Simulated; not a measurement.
# Rh, r2SCAN: a self-consistent calculation at fixed positions

Program: an electronic-structure code (development build), plane waves with its own PAW datasets. The cell is a known structure type with other elements put in, at an estimated volume. It was generated, and needn't be a real material.

## Input

Lengths are in Å, energies in eV and positions fractional. Keys for the starting density, mixing and convergence are left out.

```yaml
crystal:
  lattice:
    - [0.0, 1.920836, 1.920836]
    - [1.920836, 0.0, 1.920836]
    - [1.920836, 1.920836, 0.0]
  atoms:
    - { symbol: Rh, position: [0.0, 0.0, 0.0] }
kpoints:
  mp_grid: { grid: [8, 8, 8], shift: [0.0, 0.0, 0.0] }
magnetization:
  spin_polarized: false
scf:
  occupations: { method: methfessel_paxton, width: 0.0353 }
  lower_state_search: "off"
hamiltonian:
  pseudopotentials: { kind: paw }
  xc: r2scan
basis:
  ecutwfc: 500
```

## Result

- Free energy: -6415.2354 eV per cell, -6415.2354 eV per atom (its zero depends on the PAW datasets)
- Energy extrapolated to zero smearing: -6415.2353 eV per cell
- Valence electrons: 17
- k-points at the start of the run: 29
- Spin: not polarised

Electrons near each atom are the smooth valence density's integral over a sphere (radii in Å: Rh 1.40). The spheres may overlap, only waves up to 11 Å⁻¹ are summed, and the values aren't ionic charges.

| Atom | Electrons |
|---|---|
| Rh 1 | 16.36 |

Long-wave Fourier components of the smooth valence density, as its integral over the cell times exp(-iG·r), in electrons:

| h k l | d, Å | Re | Im |
|---|---|---|---|
| 0 0 1 | 2.218 | 7.70 | 0.00 |
| 0 1 0 | 2.218 | 7.70 | 0.00 |
| 1 0 0 | 2.218 | 7.70 | 0.00 |
| 1 1 1 | 2.218 | 7.70 | 0.00 |
| 0 1 1 | 1.921 | 6.24 | 0.00 |
| 1 0 1 | 1.921 | 6.24 | 0.00 |
| 1 1 0 | 1.921 | 6.24 | 0.00 |
| 1 2 1 | 1.358 | 2.88 | 0.00 |
| 2 1 1 | 1.358 | 2.88 | 0.00 |
| 0 1 -1 | 1.358 | 2.88 | 0.00 |
| 1 0 -1 | 1.358 | 2.88 | 0.00 |
| 1 1 2 | 1.358 | 2.88 | 0.00 |
| 1 -1 0 | 1.358 | 2.88 | 0.00 |
| 1 2 2 | 1.158 | 1.63 | 0.00 |

This state isn't known to be the ground state.
